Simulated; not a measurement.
# Rh2Ho2, PBE: a self-consistent calculation at fixed positions

Program: an electronic-structure code (development build), plane waves with its own PAW datasets. The cell matches entry 1523385 of the Crystallography Open Database, at 0.996 times its volume per atom.

## Input

Lengths are in Å, energies in eV and positions fractional. Keys for the starting density, mixing and convergence are left out.

```yaml
crystal:
  lattice:
    - [3.37282188, 0.0, 0.0]
    - [0.0, 3.37282188, 0.0]
    - [0.0, 0.0, 6.74564377]
  atoms:
    - { symbol: Rh, position: [0.5, 0.5, 0.25] }
    - { symbol: Rh, position: [0.5, 0.5, 0.75] }
    - { symbol: Ho, position: [0.0, 0.0, 0.0] }
    - { symbol: Ho, position: [0.0, 0.0, 0.5] }
kpoints:
  mp_grid: { grid: [5, 5, 3], shift: [0.5, 0.5, 0.0] }
magnetization:
  spin_polarized: true
scf:
  occupations: { method: fermi_dirac }
hamiltonian:
  pseudopotentials: { kind: paw }
  xc: pbe
basis:
  ecutwfc: 420
```

## Result

- Free energy: -35447.0843 eV per cell, -8861.7711 eV per atom (its zero depends on the PAW datasets)
- Energy extrapolated to zero smearing: -35446.9615 eV per cell
- Valence electrons: 76
- k-points at the start of the run: 38 (the crystal's symmetry wasn't imposed)
- Spin: collinear
- Total spin moment of the cell: about 7.5 μB

Electrons near each atom are the smooth valence density's integral over a sphere (radii in Å: Rh 1.40, Ho 1.40). The spheres may overlap, only waves up to 11 Å⁻¹ are summed, and the values aren't ionic charges. The spin moments are the program's own, from other spheres that don't overlap.

| Atom | Electrons | Spin moment, μB |
|---|---|---|
| Rh 1 | 16.27 | 0.00 |
| Rh 2 | 16.27 | 0.00 |
| Ho 3 | 19.05 | 3.70 |
| Ho 4 | 19.05 | 3.70 |

Long-wave Fourier components of the smooth valence density, as its integral over the cell times exp(-iG·r), in electrons:

| h k l | d, Å | Re | Im |
|---|---|---|---|
| 0 0 2 | 3.373 | 5.58 | 0.00 |
| 0 1 0 | 3.373 | 5.58 | 0.00 |
| 1 0 0 | 3.373 | 5.58 | 0.00 |
| 0 1 2 | 2.385 | 39.4 | 0.00 |
| 0 1 -2 | 2.385 | 39.4 | 0.00 |
| 1 0 2 | 2.385 | 39.4 | 0.00 |
| 1 0 -2 | 2.385 | 39.4 | 0.00 |
| 1 1 0 | 2.385 | 39.4 | 0.00 |
| 1 -1 0 | 2.385 | 39.4 | 0.00 |
| 1 1 2 | 1.947 | 5.38 | 0.00 |
| 1 1 -2 | 1.947 | 5.38 | 0.00 |
| 1 -1 2 | 1.947 | 5.39 | 0.00 |
| 1 -1 -2 | 1.947 | 5.39 | 0.00 |
| 0 0 4 | 1.686 | 24.4 | 0.00 |

This state isn't known to be the ground state. An open f shell has many self-consistent states, and a run often ends in a higher one.
